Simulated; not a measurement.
# LuFe2O4, PBE with spin-orbit coupling: a self-consistent calculation at fixed positions

Program: an electronic-structure code (development build), plane waves with its own PAW datasets. The cell is strained, with displaced atoms. It was generated, and needn't be a real material.

## Input

Lengths are in Å, energies in eV and positions fractional. Keys for the starting density, mixing and convergence are left out.

```yaml
crystal:
  lattice:
    - [3.48018, -0.017114, 0.004139]
    - [-1.754911, 3.009369, -0.014934]
    - [0.020019, -2.036918, 8.601741]
  atoms:
    - { symbol: Lu, position: [0.055385, 0.053551, 0.012294] }
    - { symbol: Fe, position: [0.312183, 0.507985, 0.653513] }
    - { symbol: Fe, position: [0.874898, 0.662624, 0.345958] }
    - { symbol: O, position: [0.167513, 0.247129, 0.395948] }
    - { symbol: O, position: [0.852865, 0.671808, 0.611209] }
    - { symbol: O, position: [0.252653, 0.59878, 0.875631] }
    - { symbol: O, position: [0.764187, 0.484539, 0.119365] }
kpoints:
  mp_grid: { grid: [6, 6, 2], shift: [0.5, 0.5, 0.5] }
magnetization:
  noncollinear: true
  spin_orbit: true
scf:
  occupations: { method: fermi_dirac }
hamiltonian:
  pseudopotentials: { kind: paw_fr }
  xc: pbe
basis:
  ecutwfc: 420
```

## Result

- Free energy: -25981.0854 eV per cell, -3711.5836 eV per atom (its zero depends on the PAW datasets)
- Energy extrapolated to zero smearing: -25980.9321 eV per cell
- Valence electrons: 81
- k-points at the start of the run: 36
- Spin: spinor wavefunctions, with every site's spin moment under 0.01 μB

Electrons near each atom are the smooth valence density's integral over a sphere (radii in Å: Lu 1.40, Fe 1.40, O 0.95). The spheres may overlap, only waves up to 11 Å⁻¹ are summed, and the values aren't ionic charges.

| Atom | Electrons |
|---|---|
| Lu 1 | 23.10 |
| Fe 2 | 16.16 |
| Fe 3 | 16.14 |
| O 4 | 5.64 |
| O 5 | 5.63 |
| O 6 | 5.70 |
| O 7 | 5.77 |

Long-wave Fourier components of the smooth valence density, as its integral over the cell times exp(-iG·r), in electrons:

| h k l | d, Å | Re | Im |
|---|---|---|---|
| 0 0 1 | 8.593 | 5.52 | -1.48 |
| 0 0 2 | 4.296 | 13.3 | -3.19 |
| 1 -1 0 | 3.001 | 26.0 | -3.17 |
| 0 1 -1 | 2.983 | 21.7 | -2.86 |
| 1 0 0 | 2.977 | 24.9 | -8.64 |
| 1 -1 1 | 2.948 | -13.0 | -2.07 |
| 1 0 -1 | 2.921 | -5.79 | 7.29 |
| 0 1 0 | 2.917 | -11.0 | 6.22 |
| 0 0 3 | 2.864 | 35.8 | -4.29 |
| 1 -1 -1 | 2.731 | 24.8 | 3.35 |
| 0 1 -2 | 2.729 | 24.4 | -14.5 |
| 1 0 1 | 2.716 | 25.4 | -14.5 |
| 1 -1 2 | 2.615 | 20.4 | -3.64 |
| 1 0 -2 | 2.594 | 16.4 | -12.1 |

A later search on this cell and these settings reached a state 293 meV per atom lower, so the state above isn't the ground state.
